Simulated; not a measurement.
# O2GaLi, a composed functional: a self-consistent calculation at fixed positions

Program: an electronic-structure code (development build), plane waves with its own PAW datasets. The cell matches entry 1541860 of the Crystallography Open Database, at 1.039 times its volume per atom.

## Input

Lengths are in Å, energies in eV and positions fractional. Keys for the starting density, mixing and convergence are left out.

```yaml
crystal:
  lattice:
    - [1.47423199, 0.85114832, 4.88355489]
    - [-1.47423199, 0.85114832, 4.88355489]
    - [0.0, -1.70229664, 4.88355489]
  atoms:
    - { symbol: O, position: [0.2417, 0.2417, 0.2417] }
    - { symbol: O, position: [0.7583, 0.7583, 0.7583] }
    - { symbol: Ga, position: [0.5, 0.5, 0.5] }
    - { symbol: Li, position: [0.0, 0.0, 0.0] }
kpoints:
  mp_grid: { grid: [7, 7, 7], shift: [0.0, 0.0, 0.0] }
magnetization:
  spin_polarized: false
scf:
  occupations: { method: methfessel_paxton, width: 0.0597 }
hamiltonian:
  pseudopotentials: { kind: paw }
  xc: { exchange: r2scan, correlation: pbesol }
basis:
  ecutwfc: 500
```

## Result

- Free energy: -5144.5368 eV per cell, -1286.1342 eV per atom (its zero depends on the PAW datasets)
- Energy extrapolated to zero smearing: -5144.5368 eV per cell
- Valence electrons: 28
- k-points at the start of the run: 44
- Spin: not polarised

Electrons near each atom are the smooth valence density's integral over a sphere (radii in Å: O 0.95, Ga 1.40, Li 1.40). The spheres may overlap, only waves up to 11 Å⁻¹ are summed, and the values aren't ionic charges.

| Atom | Electrons |
|---|---|
| O 1 | 5.78 |
| O 2 | 5.78 |
| Ga 3 | 12.70 |
| Li 4 | 3.12 |

Long-wave Fourier components of the smooth valence density, as its integral over the cell times exp(-iG·r), in electrons:

| h k l | d, Å | Re | Im |
|---|---|---|---|
| 1 1 1 | 4.884 | -10.2 | 0.00 |
| 0 0 1 | 2.515 | -6.06 | 0.00 |
| 0 1 0 | 2.515 | -6.06 | 0.00 |
| 1 0 0 | 2.515 | -6.06 | 0.00 |
| 2 2 2 | 2.442 | 2.36 | 0.00 |
| 0 1 1 | 2.411 | 2.00 | 0.00 |
| 1 0 1 | 2.411 | 2.00 | 0.00 |
| 1 1 0 | 2.411 | 2.00 | 0.00 |
| 1 1 2 | 2.095 | 15.2 | 0.00 |
| 1 2 1 | 2.095 | 15.2 | 0.00 |
| 2 1 1 | 2.095 | 15.2 | 0.00 |
| 1 2 2 | 1.925 | -3.86 | 0.00 |
| 2 1 2 | 1.925 | -3.86 | 0.00 |
| 2 2 1 | 1.925 | -3.86 | 0.00 |

This state isn't known to be the ground state.
